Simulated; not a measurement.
# TiLu2, HSE06: a self-consistent calculation at fixed positions

Program: an electronic-structure code (development build), plane waves with its own PAW datasets. The cell is a known structure type with other elements put in, at an estimated volume. It was generated, and needn't be a real material.

## Input

Lengths are in Å, energies in eV and positions fractional. Keys for the starting density, mixing and convergence are left out.

```yaml
crystal:
  lattice:
    - [2.433102, 4.214253, 0.0]
    - [-2.433102, 4.214253, 0.0]
    - [0.0, 0.0, 2.873137]
  atoms:
    - { symbol: Ti, position: [0.0, 0.0, 0.0], spin: 1.0 }
    - { symbol: Lu, position: [0.3333, 0.3334, 0.5], spin: 0.0 }
    - { symbol: Lu, position: [0.6666, 0.6667, 0.5], spin: 0.0 }
kpoints:
  mp_grid: { grid: [4, 4, 6], shift: [0, 0, 0] }
magnetization:
  spin_polarized: true
scf:
  occupations: { method: gaussian, width: 0.0259 }
hamiltonian:
  pseudopotentials: { kind: paw }
  xc: hse06
basis:
  ecutwfc: 420
```

## Result

- Free energy: -31961.4994 eV per cell, -10653.8331 eV per atom (its zero depends on the PAW datasets)
- Energy extrapolated to zero smearing: -31961.4992 eV per cell
- Valence electrons: 62
- k-points at the start of the run: 28
- Spin: collinear
- Total spin moment of the cell: about 1.1 μB

Electrons near each atom are the smooth valence density's integral over a sphere (radii in Å: Ti 1.40, Lu 1.40). The spheres may overlap, only waves up to 11 Å⁻¹ are summed, and the values aren't ionic charges. The spin moments are the program's own, from other spheres that don't overlap.

| Atom | Electrons | Spin moment, μB |
|---|---|---|
| Ti 1 | 10.84 | 0.62 |
| Lu 2 | 23.25 | 0.04 |
| Lu 3 | 23.25 | 0.04 |

Long-wave Fourier components of the smooth valence density, as its integral over the cell times exp(-iG·r), in electrons:

| h k l | d, Å | Re | Im |
|---|---|---|---|
| 1 0 0 | 4.214 | -11.1 | -0.01 |
| 0 1 0 | 4.214 | -11.1 | 0.01 |
| 1 1 0 | 4.214 | -11.1 | 0.00 |
| 0 0 1 | 2.873 | -26.7 | 0.00 |
| 1 -1 0 | 2.433 | 35.7 | 0.02 |
| 2 1 0 | 2.433 | 35.7 | 0.01 |
| 1 2 0 | 2.433 | 35.7 | -0.01 |
| 0 1 1 | 2.374 | 20.4 | 0.00 |
| 0 1 -1 | 2.374 | 20.4 | 0.00 |
| 1 0 1 | 2.374 | 20.4 | 0.00 |
| 1 0 -1 | 2.374 | 20.4 | 0.00 |
| 1 1 1 | 2.374 | 20.4 | 0.00 |
| 1 1 -1 | 2.374 | 20.4 | 0.00 |
| 2 0 0 | 2.107 | -8.09 | -0.01 |

This state isn't known to be the ground state.
